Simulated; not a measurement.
# O2Rb2Hg, LDA: a self-consistent calculation at fixed positions

Program: an electronic-structure code (development build), plane waves with its own PAW datasets. The cell is a known structure type with other elements put in, at an estimated volume, with no exact symmetry. It was generated, and needn't be a real material.

## Input

Lengths are in Å, energies in eV and positions fractional. Keys for the starting density, mixing and convergence are left out.

```yaml
crystal:
  lattice:
    - [0.02354391, 4.14373165, 0.01316506]
    - [4.16973665, 0.02354391, 0.03924254]
    - [2.02922557, 2.06102143, -7.08124191]
  atoms:
    - { symbol: O, position: [0.148899, 0.154019, 0.729885] }
    - { symbol: O, position: [0.863093, 0.830664, 0.244866] }
    - { symbol: Rb, position: [0.306756, 0.263406, 0.334421] }
    - { symbol: Rb, position: [0.653861, 0.690977, 0.659084] }
    - { symbol: Hg, position: [0.058506, 0.034893, 0.991576] }
kpoints:
  mp_grid: { grid: [5, 5, 3], shift: [0.5, 0.5, 0.0] }
magnetization:
  spin_polarized: false
scf:
  occupations: { method: fermi_dirac }
  lower_state_search: "off"
hamiltonian:
  pseudopotentials: { kind: paw }
  xc: lda
basis:
  ecutwfc: 420
```

## Result

- Free energy: -20974.2422 eV per cell, -4194.8484 eV per atom (its zero depends on the PAW datasets)
- Energy extrapolated to zero smearing: -20974.2422 eV per cell
- Valence electrons: 50
- k-points at the start of the run: 38
- Spin: not polarised

Electrons near each atom are the smooth valence density's integral over a sphere (radii in Å: O 0.95, Rb 1.40, Hg 1.40). The spheres may overlap, only waves up to 11 Å⁻¹ are summed, and the values aren't ionic charges.

| Atom | Electrons |
|---|---|
| O 1 | 5.63 |
| O 2 | 5.62 |
| Rb 3 | 7.46 |
| Rb 4 | 7.46 |
| Hg 5 | 19.21 |

Long-wave Fourier components of the smooth valence density, as the integral over the cell of the density times exp(-iG·r), in electrons:

| h k l | d, Å | Re | Im |
|---|---|---|---|
| 0 0 1 | 7.106 | 9.61 | 0.75 |
| 0 1 0 | 4.021 | 17.7 | -3.39 |
| 1 0 0 | 3.985 | 15.4 | -6.30 |
| 0 1 1 | 3.980 | 15.5 | -2.69 |
| 1 0 1 | 3.971 | 16.5 | -5.15 |
| 0 0 2 | 3.553 | -0.60 | -0.32 |
| 0 1 -1 | 3.159 | 12.6 | -2.22 |
| 1 0 -1 | 3.128 | 12.9 | -3.48 |
| 1 0 2 | 3.109 | 14.5 | -2.68 |
| 0 1 2 | 3.101 | 15.5 | -1.06 |
| 1 1 1 | 2.955 | 26.4 | -3.30 |
| 1 -1 0 | 2.922 | 28.5 | -2.70 |
| 1 1 0 | 2.746 | 1.19 | -7.86 |
| 1 1 2 | 2.712 | 10.3 | -5.42 |

This state isn't known to be the ground state.
